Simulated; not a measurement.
# Cu8Cl4O4, r2SCAN: a self-consistent calculation at fixed positions

Program: an electronic-structure code (development build), plane waves with its own PAW datasets. The cell is a known structure type with other elements put in, then strained and with its atoms displaced. It was generated, and needn't be a real material.

## Input

Lengths are in Å, energies in eV and positions fractional. Keys for the starting density, mixing and convergence are left out.

```yaml
crystal:
  lattice:
    - [6.127167, -0.09235, 0.0564]
    - [-0.111265, 6.859069, -0.054461]
    - [0.05459, -0.043751, 5.853825]
  atoms:
    - { symbol: Cu, position: [0.378106, 0.326513, 0.670038] }
    - { symbol: Cu, position: [0.607977, 0.671941, 0.169168] }
    - { symbol: Cu, position: [0.122793, 0.828806, 0.182647] }
    - { symbol: Cu, position: [0.878524, 0.174486, 0.673203] }
    - { symbol: Cu, position: [0.031848, 0.445154, 0.322232] }
    - { symbol: Cu, position: [0.972305, 0.558218, 0.822017] }
    - { symbol: Cu, position: [0.467672, 0.946183, 0.814381] }
    - { symbol: Cu, position: [0.529361, 0.049616, 0.327938] }
    - { symbol: Cl, position: [0.572499, 0.627866, 0.630719] }
    - { symbol: Cl, position: [0.426611, 0.380913, 0.128208] }
    - { symbol: Cl, position: [0.909491, 0.126413, 0.125648] }
    - { symbol: Cl, position: [0.081876, 0.876518, 0.618826] }
    - { symbol: O, position: [0.07543, 0.373917, 0.62153] }
    - { symbol: O, position: [0.919375, 0.628606, 0.12735] }
    - { symbol: O, position: [0.427852, 0.873335, 0.114253] }
    - { symbol: O, position: [0.581271, 0.126385, 0.622607] }
kpoints:
  mp_grid: { grid: [3, 3, 3], shift: [0.5, 0.5, 0.0] }
magnetization:
  spin_polarized: false
scf:
  occupations: { method: cold, width: 0.025 }
  lower_state_search: "off"
hamiltonian:
  pseudopotentials: { kind: paw }
  xc: r2scan
basis:
  ecutwfc: 500
```

## Result

- Free energy: -59656.9654 eV per cell, -3728.5603 eV per atom (its zero depends on the PAW datasets)
- Energy extrapolated to zero smearing: -59656.9650 eV per cell
- Valence electrons: 204
- k-points at the start of the run: 14
- Spin: not polarised

Electrons near each atom are the smooth valence density's integral over a sphere (radii in Å: Cu 1.40, Cl 1.28, O 0.95). The spheres may overlap, only waves up to 11 Å⁻¹ are summed, and the values aren't ionic charges.

| Atom | Electrons |
|---|---|
| Cu 1 | 18.75 |
| Cu 2 | 18.91 |
| Cu 3 | 18.80 |
| Cu 4 | 18.97 |
| Cu 5 | 18.87 |
| Cu 6 | 18.90 |
| Cu 7 | 19.07 |
| Cu 8 | 18.99 |
| Cl 9 | 6.24 |
| Cl 10 | 6.25 |
| Cl 11 | 6.23 |
| Cl 12 | 6.24 |
| O 13 | 5.80 |
| O 14 | 5.76 |
| O 15 | 5.80 |
| O 16 | 5.81 |

Long-wave Fourier components of the smooth valence density, as its integral over the cell times exp(-iG·r), in electrons:

| h k l | d, Å | Re | Im |
|---|---|---|---|
| 0 1 0 | 6.856 | 0.27 | 0.78 |
| 1 0 0 | 6.124 | -1.52 | -1.33 |
| 0 0 1 | 5.853 | -2.25 | 0.19 |
| 1 -1 0 | 4.639 | -40.3 | 1.98 |
| 1 1 0 | 4.498 | -37.4 | -0.61 |
| 0 1 -1 | 4.485 | -33.9 | 36.8 |
| 0 1 1 | 4.419 | 30.5 | 37.6 |
| 1 0 1 | 4.270 | -1.36 | 0.93 |
| 1 0 -1 | 4.193 | 0.13 | 1.21 |
| 1 -1 1 | 3.679 | -5.81 | -13.7 |
| 1 -1 -1 | 3.594 | 8.42 | -12.8 |
| 1 1 1 | 3.573 | -7.03 | -17.3 |
| 1 1 -1 | 3.561 | 9.32 | -13.4 |
| 0 2 0 | 3.428 | 12.7 | 0.33 |

This state isn't known to be the ground state.
